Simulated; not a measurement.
# Ba4Sb4Tl2, PBE: a self-consistent calculation at fixed positions

Program: an electronic-structure code (development build), plane waves with its own PAW datasets. The cell is a known structure type with other elements put in, then strained and with its atoms displaced. It was generated, and needn't be a real material.

## Input

Lengths are in Å, energies in eV and positions fractional. Keys for the starting density, mixing and convergence are left out.

```yaml
crystal:
  lattice:
    - [-0.023274, -0.006873, 7.250097]
    - [7.353157, -3.765166, 3.604969]
    - [7.371474, 3.755424, -3.652231]
  atoms:
    - { symbol: Ba, position: [0.317251, 0.060925, 0.671451] }
    - { symbol: Ba, position: [0.702096, 0.931566, 0.33462] }
    - { symbol: Ba, position: [0.191535, 0.669988, 0.057695] }
    - { symbol: Ba, position: [0.789781, 0.347015, 0.931769] }
    - { symbol: Sb, position: [0.285772, 0.824152, 0.400873] }
    - { symbol: Sb, position: [0.712026, 0.17688, 0.609375] }
    - { symbol: Sb, position: [0.213093, 0.399494, 0.81774] }
    - { symbol: Sb, position: [0.790466, 0.594611, 0.184358] }
    - { symbol: Tl, position: [0.253881, 0.502293, 0.498486] }
    - { symbol: Tl, position: [0.756358, 0.500382, 0.509983] }
kpoints:
  mp_grid: { grid: [4, 3, 3], shift: [0.5, 0.5, 0.0] }
magnetization:
  spin_polarized: false
scf:
  occupations: { method: fermi_dirac }
  lower_state_search: "off"
hamiltonian:
  pseudopotentials: { kind: paw }
  xc: pbe
basis:
  ecutwfc: 420
```

## Result

- Free energy: -72631.1778 eV per cell, -7263.1178 eV per atom (its zero depends on the PAW datasets)
- Energy extrapolated to zero smearing: -72631.1227 eV per cell
- Valence electrons: 126
- k-points at the start of the run: 18
- Spin: not polarised

Electrons near each atom are the smooth valence density's integral over a sphere (radii in Å: Ba 1.40, Sb 1.40, Tl 1.40). The spheres may overlap, only waves up to 11 Å⁻¹ are summed, and the values aren't ionic charges.

| Atom | Electrons |
|---|---|
| Ba 1 | 7.34 |
| Ba 2 | 7.34 |
| Ba 3 | 7.33 |
| Ba 4 | 7.34 |
| Sb 5 | 13.15 |
| Sb 6 | 13.15 |
| Sb 7 | 13.17 |
| Sb 8 | 13.15 |
| Tl 9 | 11.46 |
| Tl 10 | 11.45 |

Long-wave Fourier components of the smooth valence density, as its integral over the cell times exp(-iG·r), in electrons:

| h k l | d, Å | Re | Im |
|---|---|---|---|
| 0 1 1 | 7.362 | 29.2 | -0.88 |
| 0 1 0 | 6.696 | -26.4 | 0.51 |
| 0 0 1 | 6.689 | -26.1 | 1.82 |
| 1 0 -1 | 6.521 | 0.35 | 1.57 |
| 1 1 0 | 6.488 | -0.37 | 0.36 |
| 1 1 -1 | 5.222 | 1.35 | -0.14 |
| 1 0 0 | 5.212 | -0.23 | 0.42 |
| 1 0 -2 | 4.267 | -23.2 | -2.01 |
| 1 -1 -1 | 4.265 | 22.2 | 0.15 |
| 1 2 0 | 4.252 | 22.2 | 1.26 |
| 1 1 1 | 4.243 | -22.1 | 0.37 |
| 0 2 1 | 4.112 | -17.3 | 0.16 |
| 0 1 2 | 4.107 | -18.9 | 2.51 |
| 1 -1 -2 | 4.077 | 0.38 | -1.74 |

This state isn't known to be the ground state.
